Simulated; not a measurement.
# Ba2Mn2As2F2, BLYP: a self-consistent calculation at fixed positions

Program: an electronic-structure code (development build), plane waves with its own PAW datasets. The cell is a slab in vacuum. It was generated, and needn't be a real material.

## Input

Lengths are in Å, energies in eV and positions fractional. Keys for the starting density, mixing and convergence are left out.

```yaml
crystal:
  lattice:
    - [9.546752, 0.0, 0.0]
    - [-0.168087, -4.362581, 0.0]
    - [0.0, 0.0, 12.318138]
  atoms:
    - { symbol: Ba, position: [0.335972, 0.26663, 0.081185] }
    - { symbol: Ba, position: [0.649933, 0.715476, 0.263452] }
    - { symbol: Mn, position: [0.003909, 0.717728, 0.076004] }
    - { symbol: Mn, position: [0.997172, 0.171258, 0.248867] }
    - { symbol: As, position: [0.141616, 0.669563, 0.249] }
    - { symbol: As, position: [0.855522, 0.233431, 0.093652] }
    - { symbol: F, position: [0.478553, 0.716863, 0.075703] }
    - { symbol: F, position: [0.523959, 0.228153, 0.245172] }
kpoints:
  mp_grid: { grid: [2, 4, 1], shift: [0.5, 0.5, 0.0] }
magnetization:
  spin_polarized: false
scf:
  occupations: { method: fermi_dirac }
  lower_state_search: "off"
hamiltonian:
  pseudopotentials: { kind: paw }
  xc: blyp
basis:
  ecutwfc: 420
```

## Result

- Free energy: -31107.6077 eV per cell, -3888.4510 eV per atom (its zero depends on the PAW datasets)
- Energy extrapolated to zero smearing: -31107.3905 eV per cell
- Valence electrons: 94
- k-points at the start of the run: 4
- Spin: not polarised

Electrons near each atom are the smooth valence density's integral over a sphere (radii in Å: Ba 1.40, Mn 1.40, As 1.40, F 0.96). The spheres may overlap, only waves up to 11 Å⁻¹ are summed, and the values aren't ionic charges.

| Atom | Electrons |
|---|---|
| Ba 1 | 7.35 |
| Ba 2 | 7.33 |
| Mn 3 | 14.16 |
| Mn 4 | 14.26 |
| As 5 | 14.02 |
| As 6 | 14.06 |
| F 7 | 6.69 |
| F 8 | 6.71 |

Long-wave Fourier components of the smooth valence density, as the integral over the cell of the density times exp(-iG·r), in electrons:

| h k l | d, Å | Re | Im |
|---|---|---|---|
| 0 0 1 | 12.318 | 39.1 | -67.9 |
| 1 0 0 | 9.540 | 23.6 | -0.27 |
| 1 0 1 | 7.542 | 9.19 | -15.8 |
| 1 0 -1 | 7.542 | 11.3 | 19.2 |
| 0 0 2 | 6.159 | -20.4 | -35.0 |
| 1 0 2 | 5.174 | -3.19 | -6.43 |
| 1 0 -2 | 5.174 | -8.54 | 14.2 |
| 2 0 0 | 4.770 | 27.4 | -0.89 |
| 2 0 1 | 4.448 | 2.83 | -4.23 |
| 2 0 -1 | 4.448 | 21.3 | 35.2 |
| 0 1 0 | 4.363 | -3.48 | -0.42 |
| 0 1 1 | 4.112 | -4.85 | 2.52 |
| 0 1 -1 | 4.112 | -0.44 | -0.66 |
| 0 0 3 | 4.106 | 0.64 | 0.19 |

This state isn't known to be the ground state. Spin polarisation was switched off, and a magnetic state may lie much lower.
